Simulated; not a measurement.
# O2H2Na2, Hartree-Fock: a self-consistent calculation at fixed positions

Program: an electronic-structure code (development build), plane waves with its own PAW datasets. The cell matches entry 2310820 of the Crystallography Open Database, at 1.047 times its volume per atom.

## Input

Lengths are in Å, energies in eV and positions fractional. Keys for the starting density, mixing and convergence are left out.

```yaml
crystal:
  lattice:
    - [3.396494, 0.0, 0.0]
    - [0.0, 3.498033, 0.0]
    - [1.295125, 0.0, 5.804958]
  atoms:
    - { symbol: O, position: [0.164, 0.25, 0.236] }
    - { symbol: O, position: [0.836, 0.75, 0.764] }
    - { symbol: H, position: [0.073, 0.25, 0.389] }
    - { symbol: H, position: [0.927, 0.75, 0.611] }
    - { symbol: Na, position: [0.32, 0.25, 0.821] }
    - { symbol: Na, position: [0.68, 0.75, 0.179] }
kpoints:
  mp_grid: { grid: [4, 4, 2], shift: [0, 0, 0] }
magnetization:
  spin_polarized: false
scf:
  occupations: { method: fermi_dirac, width: 0.0264 }
hamiltonian:
  pseudopotentials: { kind: paw }
  xc: hf
basis:
  ecutwfc: 420
```

## Result

The hybrid ran on the mesh above. Its free energy and density were then corrected to a 5×5×3 mesh, by adding the change that a PBE run showed between the two meshes.

- Free energy: -4106.9532 eV per cell, -684.4922 eV per atom (its zero depends on the PAW datasets)
- Valence electrons: 32
- k-points at the start of the run: 18
- Spin: not polarised

Electrons near each atom are the smooth valence density's integral over a sphere (radii in Å: O 0.95, H 0.66, Na 1.40). The spheres may overlap, only waves up to 11 Å⁻¹ are summed, and the values aren't ionic charges.

| Atom | Electrons |
|---|---|
| O 1 | 5.98 |
| O 2 | 5.98 |
| H 3 | 1.29 |
| H 4 | 1.29 |
| Na 5 | 8.30 |
| Na 6 | 8.30 |

Long-wave Fourier components of the smooth valence density, as its integral over the cell times exp(-iG·r), in electrons:

| h k l | d, Å | Re | Im |
|---|---|---|---|
| 0 0 1 | 5.805 | 6.85 | 0.00 |
| 1 0 0 | 3.315 | 0.21 | 0.00 |
| 1 0 1 | 3.194 | -0.26 | 0.00 |
| 0 1 1 | 2.996 | 2.05 | 0.00 |
| 0 1 -1 | 2.996 | -2.05 | 0.00 |
| 0 0 2 | 2.902 | -17.5 | 0.00 |
| 1 0 -1 | 2.642 | -5.37 | 0.00 |
| 1 0 2 | 2.466 | 7.24 | 0.00 |
| 1 1 0 | 2.406 | -17.9 | 0.00 |
| 1 -1 0 | 2.406 | 17.9 | 0.00 |
| 1 1 1 | 2.358 | -13.8 | 0.00 |
| 1 -1 1 | 2.358 | 13.8 | 0.00 |
| 0 1 2 | 2.234 | 8.60 | 0.00 |
| 0 1 -2 | 2.234 | -8.60 | 0.00 |

This state isn't known to be the ground state.
